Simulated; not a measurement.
# K2OsCl6, r2SCAN: a self-consistent calculation at fixed positions

Program: an electronic-structure code (development build), plane waves with its own PAW datasets. The cell is a slab in vacuum. It was generated, and needn't be a real material.

## Input

Lengths are in Å, energies in eV and positions fractional. Keys for the starting density, mixing and convergence are left out.

```yaml
crystal:
  lattice:
    - [9.992362, 0.0, 0.0]
    - [0.10965, -7.069431, 0.0]
    - [0.0, 0.0, 18.98038758]
  atoms:
    - { symbol: K, position: [0.647428, 0.865907, 0.53585271] }
    - { symbol: K, position: [0.120011, 0.896527, 0.54383621] }
    - { symbol: Os, position: [0.381189, 0.404542, 0.5441024] }
    - { symbol: Cl, position: [0.604985, 0.366378, 0.55216931] }
    - { symbol: Cl, position: [0.889168, 0.094158, 0.44783069] }
    - { symbol: Cl, position: [0.133202, 0.382065, 0.53961198] }
    - { symbol: Cl, position: [0.385997, 0.127433, 0.46903997] }
    - { symbol: Cl, position: [0.396712, 0.611116, 0.45907361] }
    - { symbol: Cl, position: [0.902223, 0.650747, 0.45413716] }
kpoints:
  mp_grid: { grid: [2, 3, 1], shift: [0.0, 0.5, 0.0] }
magnetization:
  spin_polarized: false
scf:
  occupations: { method: fermi_dirac, width: 0.02 }
  lower_state_search: "off"
hamiltonian:
  pseudopotentials: { kind: paw }
  xc: r2scan
efield:
  axis: 3
  dipole_correction: true
basis:
  ecutwfc: 500
```

## Result

- Free energy: -20989.2789 eV per cell, -2332.1421 eV per atom (its zero depends on the PAW datasets)
- Energy extrapolated to zero smearing: -20989.2700 eV per cell
- Valence electrons: 76
- k-points at the start of the run: 4
- Spin: not polarised

Electrons near each atom are the smooth valence density's integral over a sphere (radii in Å: K 1.40, Os 1.40, Cl 1.28). The spheres may overlap, only waves up to 11 Å⁻¹ are summed, and the values aren't ionic charges.

| Atom | Electrons |
|---|---|
| K 1 | 7.78 |
| K 2 | 7.78 |
| Os 3 | 14.75 |
| Cl 4 | 6.27 |
| Cl 5 | 6.03 |
| Cl 6 | 6.14 |
| Cl 7 | 6.16 |
| Cl 8 | 6.28 |
| Cl 9 | 6.02 |

Long-wave Fourier components of the smooth valence density, as the integral over the cell of the density times exp(-iG·r), in electrons:

| h k l | d, Å | Re | Im |
|---|---|---|---|
| 0 0 1 | 18.980 | -72.0 | 4.97 |
| 1 0 0 | 9.991 | -10.2 | -10.2 |
| 0 0 2 | 9.490 | 60.8 | -9.22 |
| 1 0 1 | 8.841 | 13.2 | 5.86 |
| 1 0 -1 | 8.841 | 6.46 | 13.8 |
| 0 1 0 | 7.069 | -8.28 | -5.61 |
| 1 0 2 | 6.881 | -14.9 | -1.79 |
| 1 0 -2 | 6.881 | -2.72 | -16.0 |
| 0 1 1 | 6.625 | 10.3 | 1.90 |
| 0 1 -1 | 6.625 | 4.99 | 8.41 |
| 0 0 3 | 6.327 | -44.9 | 12.3 |
| 1 1 0 | 5.814 | 3.12 | 17.4 |
| 1 -1 0 | 5.729 | 18.9 | 1.49 |
| 0 1 2 | 5.669 | -10.7 | 1.84 |

This state isn't known to be the ground state.
